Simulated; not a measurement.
# S2Ru2Cl2, PBEsol +U with spin-orbit coupling: a self-consistent calculation at fixed positions

Program: an electronic-structure code (development build), plane waves with its own PAW datasets. The cell is a known structure type with other elements put in, at an estimated volume. It was generated, and needn't be a real material.

## Input

Lengths are in Å, energies in eV and positions fractional. Keys for the starting density, mixing and convergence are left out.

```yaml
crystal:
  lattice:
    - [3.954583, 0.0, 0.0]
    - [0.0, 3.954583, 0.0]
    - [0.0, 0.0, 6.918546]
  atoms:
    - { symbol: S, position: [0.25, 0.25, 0.6485] }
    - { symbol: S, position: [0.75, 0.75, 0.3515] }
    - { symbol: Ru, position: [0.25, 0.25, 0.231], spin: 2, spin_axis: [0.0, 0.0, 1.0] }
    - { symbol: Ru, position: [0.75, 0.75, 0.769], spin: 2, spin_axis: [0.0, 0.0, 1.0] }
    - { symbol: Cl, position: [0.75, 0.25, 0.0] }
    - { symbol: Cl, position: [0.25, 0.75, 0.0] }
kpoints:
  mp_grid: { grid: [5, 5, 3], shift: [0.0, 0.0, 0.5] }
magnetization:
  noncollinear: true
  spin_orbit: true
scf:
  occupations: { method: fermi_dirac }
hamiltonian:
  pseudopotentials: { kind: paw_fr }
  xc: pbesol
  hubbard:
    projectors: all-electron-ortho-atomic
    sites: [{ species: Ru, l: d, u_eff: 1.75 }]
basis:
  ecutwfc: 420
```

## Result

- Free energy: -15520.1128 eV per cell, -2586.6855 eV per atom (its zero depends on the PAW datasets)
- Energy extrapolated to zero smearing: -15520.0233 eV per cell
- Valence electrons: 58
- k-points at the start of the run: 75 (the crystal's symmetry wasn't imposed)
- Spin: spinor wavefunctions
- Total spin moment of the cell: about (0.0, 0.0, 0.0) μB

Electrons near each atom are the smooth valence density's integral over a sphere (radii in Å: S 1.32, Ru 1.40, Cl 1.28). The spheres may overlap, only waves up to 11 Å⁻¹ are summed, and the values aren't ionic charges. The spin moments are the program's own, under a smooth weight round each atom that overlaps its neighbours', so an atom can show some of a neighbour's spin and they needn't add up to the total.

| Atom | Electrons | Spin moment (x, y, z), μB |
|---|---|---|
| S 1 | 4.99 | -0.07, 0.07, 0.00 |
| S 2 | 4.99 | 0.07, -0.07, 0.00 |
| Ru 3 | 14.64 | 1.49, -1.49, 0.00 |
| Ru 4 | 14.64 | -1.49, 1.49, 0.00 |
| Cl 5 | 6.34 | 0.00, 0.00, 0.00 |
| Cl 6 | 6.34 | 0.00, 0.00, 0.00 |

Eigenvalues of the Hubbard occupation matrices (spin and orbital together):

- Ru 3 4d: 0.30 0.31 0.32 0.55 0.67 0.92 0.93 0.95 0.95 0.96
- Ru 4 4d: 0.30 0.31 0.32 0.55 0.67 0.92 0.93 0.95 0.95 0.96

Long-wave Fourier components of the smooth valence density, as its integral over the cell times exp(-iG·r), in electrons:

| h k l | d, Å | Re | Im |
|---|---|---|---|
| 0 0 1 | 6.918 | 9.47 | 0.00 |
| 0 0 2 | 3.459 | -14.3 | 0.00 |
| 0 1 1 | 3.433 | -16.1 | 0.00 |
| 0 1 -1 | 3.433 | 16.1 | 0.00 |
| 1 0 1 | 3.433 | -16.1 | 0.00 |
| 1 0 -1 | 3.433 | 16.1 | 0.00 |
| 1 1 0 | 2.796 | -16.1 | 0.00 |
| 1 -1 0 | 2.796 | 16.1 | 0.00 |
| 0 1 2 | 2.604 | -7.64 | 0.00 |
| 0 1 -2 | 2.604 | 7.64 | 0.00 |
| 1 0 2 | 2.604 | -7.64 | 0.00 |
| 1 0 -2 | 2.604 | 7.64 | 0.00 |
| 1 1 1 | 2.593 | 5.66 | 0.00 |
| 1 1 -1 | 2.593 | 5.66 | 0.00 |

This state isn't known to be the ground state.
